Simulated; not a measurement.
# Rb4Cu12S8, r2SCAN: a self-consistent calculation at fixed positions

Program: an electronic-structure code (development build), plane waves with its own PAW datasets. The cell is a slab in vacuum. It was generated, and needn't be a real material.

## Input

Lengths are in Å, energies in eV and positions fractional. Keys for the starting density, mixing and convergence are left out.

```yaml
crystal:
  lattice:
    - [8.446579, 0.0, 0.0]
    - [2.803636, -9.023878, 0.0]
    - [0.0, 0.0, 22.48379795]
  atoms:
    - { symbol: Rb, position: [0.971103, 0.243038, 0.37805001] }
    - { symbol: Rb, position: [0.064393, 0.954608, 0.51307488] }
    - { symbol: Rb, position: [0.075322, 0.651023, 0.40541494] }
    - { symbol: Rb, position: [0.170439, 0.361786, 0.53787678] }
    - { symbol: Cu, position: [0.411653, 0.052349, 0.43049086], spin: 1.0 }
    - { symbol: Cu, position: [0.503437, 0.767902, 0.56279918], spin: 1.0 }
    - { symbol: Cu, position: [0.724296, 0.546299, 0.48674794], spin: 1.0 }
    - { symbol: Cu, position: [0.81762, 0.261026, 0.62194999], spin: 1.0 }
    - { symbol: Cu, position: [0.639567, 0.15976, 0.46732606], spin: 1.0 }
    - { symbol: Cu, position: [0.726252, 0.873329, 0.60043063], spin: 1.0 }
    - { symbol: Cu, position: [0.48285, 0.445215, 0.44862296], spin: 1.0 }
    - { symbol: Cu, position: [0.580201, 0.151411, 0.58229996], spin: 1.0 }
    - { symbol: Cu, position: [0.674338, 0.87047, 0.48241379], spin: 1.0 }
    - { symbol: Cu, position: [0.771755, 0.580159, 0.61684902], spin: 1.0 }
    - { symbol: Cu, position: [0.463071, 0.73216, 0.43290972], spin: 1.0 }
    - { symbol: Cu, position: [0.551059, 0.444236, 0.56791953], spin: 1.0 }
    - { symbol: S, position: [0.259415, 0.919257, 0.38037274] }
    - { symbol: S, position: [0.354378, 0.632121, 0.51435318] }
    - { symbol: S, position: [0.770809, 0.972862, 0.40168767] }
    - { symbol: S, position: [0.870964, 0.684186, 0.53315671] }
    - { symbol: S, position: [0.346401, 0.30506, 0.40365245] }
    - { symbol: S, position: [0.437862, 0.021568, 0.53410646] }
    - { symbol: S, position: [0.681465, 0.577997, 0.38278945] }
    - { symbol: S, position: [0.772234, 0.288087, 0.51276284] }
kpoints:
  mp_grid: { grid: [3, 2, 1], shift: [0.0, 0.5, 0.0] }
magnetization:
  spin_polarized: true
scf:
  occupations: { method: gaussian, width: 0.0997 }
hamiltonian:
  pseudopotentials: { kind: paw }
  xc: r2scan
efield:
  axis: 3
  dipole_correction: true
basis:
  ecutwfc: 500
```

## Result

- Free energy: -99936.0503 eV per cell, -4164.0021 eV per atom (its zero depends on the PAW datasets)
- Energy extrapolated to zero smearing: -99936.0218 eV per cell
- Valence electrons: 312
- k-points at the start of the run: 3
- Spin: collinear

Electrons near each atom are the smooth valence density's integral over a sphere (radii in Å: Rb 1.40, Cu 1.40, S 1.32). The spheres may overlap, only waves up to 11 Å⁻¹ are summed, and the values aren't ionic charges. The spin moments are the program's own, from other spheres that don't overlap.

| Atom | Electrons | Spin moment, μB |
|---|---|---|
| Rb 1 | 7.47 | 0.00 |
| Rb 2 | 7.50 | 0.00 |
| Rb 3 | 7.47 | 0.00 |
| Rb 4 | 7.48 | 0.00 |
| Cu 5 | 18.53 | 0.13 |
| Cu 6 | 18.45 | 0.01 |
| Cu 7 | 18.60 | 0.07 |
| Cu 8 | 18.13 | 0.09 |
| Cu 9 | 18.72 | 0.12 |
| Cu 10 | 18.30 | 0.01 |
| Cu 11 | 18.60 | 0.10 |
| Cu 12 | 18.42 | 0.01 |
| Cu 13 | 18.69 | 0.04 |
| Cu 14 | 18.18 | 0.03 |
| Cu 15 | 18.57 | 0.17 |
| Cu 16 | 18.42 | 0.04 |
| S 17 | 5.22 | 0.18 |
| S 18 | 5.42 | 0.03 |
| S 19 | 5.23 | 0.16 |
| S 20 | 5.39 | 0.02 |
| S 21 | 5.29 | 0.06 |
| S 22 | 5.40 | 0.02 |
| S 23 | 5.21 | 0.16 |
| S 24 | 5.45 | 0.10 |

Long-wave Fourier components of the smooth valence density, as its integral over the cell times exp(-iG·r), in electrons:

| h k l | d, Å | Re | Im |
|---|---|---|---|
| 0 0 1 | 22.484 | -275 | 12.4 |
| 0 0 2 | 11.242 | 181 | -17.4 |
| 0 1 0 | 9.024 | -6.05 | 8.72 |
| 0 1 1 | 8.375 | 8.30 | -18.4 |
| 0 1 -1 | 8.375 | 1.28 | -1.80 |
| 1 0 0 | 8.066 | -102 | 91.2 |
| 1 0 1 | 7.592 | 56.0 | -76.4 |
| 1 0 -1 | 7.592 | 137 | -79.1 |
| 0 0 3 | 7.495 | -69.5 | 10.7 |
| 1 1 0 | 7.162 | -5.83 | -21.3 |
| 0 1 2 | 7.037 | -6.68 | 25.3 |
| 0 1 -2 | 7.037 | 2.59 | 0.34 |
| 1 1 1 | 6.824 | 6.59 | 14.6 |
| 1 1 -1 | 6.824 | 4.24 | 16.3 |

This state isn't known to be the ground state.
